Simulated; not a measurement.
# ORu, a composed functional: a self-consistent calculation at fixed positions

Program: an electronic-structure code (development build), plane waves with its own PAW datasets. The system is an isolated atom, molecule or cluster in a periodic box.

## Input

Lengths are in Å, energies in eV and positions fractional. Keys for the starting density, mixing and convergence are left out.

```yaml
crystal:
  lattice:
    - [8.347704, 0.0, 0.0]
    - [0.0, 11.041601, 0.0]
    - [0.0, 0.0, 9.906147]
  atoms:
    - { symbol: O, position: [0.507555525, 0.390534197, 0.574882108], spin: 2.0 }
    - { symbol: Ru, position: [0.492444475, 0.609465803, 0.425117892], spin: 4.0 }
kpoints:
  mp_grid: { grid: [1, 1, 1], shift: [0.0, 0.0, 0.0] }
magnetization:
  spin_polarized: true
scf:
  occupations: { method: gaussian, width: 0.0983 }
hamiltonian:
  pseudopotentials: { kind: paw }
  xc: { exchange: r2scan, correlation: pbe }
basis:
  ecutwfc: 500
```

## Result

- Free energy: -6447.9332 eV per cell, -3223.9666 eV per atom (its zero depends on the PAW datasets)
- Energy extrapolated to zero smearing: -6447.9332 eV per cell
- Valence electrons: 22
- k-points at the start of the run: 1
- Spin: collinear
- Total spin moment of the cell: about 2.0 μB

Electrons near each atom are the smooth valence density's integral over a sphere (radii in Å: O 0.95, Ru 1.40). The spheres may overlap, only waves up to 11 Å⁻¹ are summed, and the values aren't ionic charges. The spin moments are the program's own, from other spheres that don't overlap.

| Atom | Electrons | Spin moment, μB |
|---|---|---|
| O 1 | 5.20 | -1.40 |
| Ru 2 | 14.43 | 2.70 |

Long-wave Fourier components of the smooth valence density, as its integral over the cell times exp(-iG·r), in electrons:

| h k l | d, Å | Re | Im |
|---|---|---|---|
| 0 1 0 | 11.042 | -16.4 | 5.59 |
| 0 0 1 | 9.906 | -18.7 | -3.95 |
| 1 0 0 | 8.348 | -20.6 | -0.40 |
| 0 1 1 | 7.374 | 19.7 | -1.81 |
| 0 1 -1 | 7.374 | 8.17 | -7.63 |
| 1 1 0 | 6.659 | 16.0 | -4.85 |
| 1 -1 0 | 6.659 | 14.8 | 5.44 |
| 1 0 1 | 6.383 | 17.2 | 3.98 |
| 1 0 -1 | 6.383 | 18.0 | -3.30 |
| 1 1 1 | 5.526 | -18.7 | 1.31 |
| 1 1 -1 | 5.526 | -8.52 | 6.90 |
| 1 -1 1 | 5.526 | -6.86 | -7.20 |
| 1 -1 -1 | 5.526 | -18.4 | -2.02 |
| 0 2 0 | 5.521 | 3.74 | -7.61 |

This state isn't known to be the ground state.
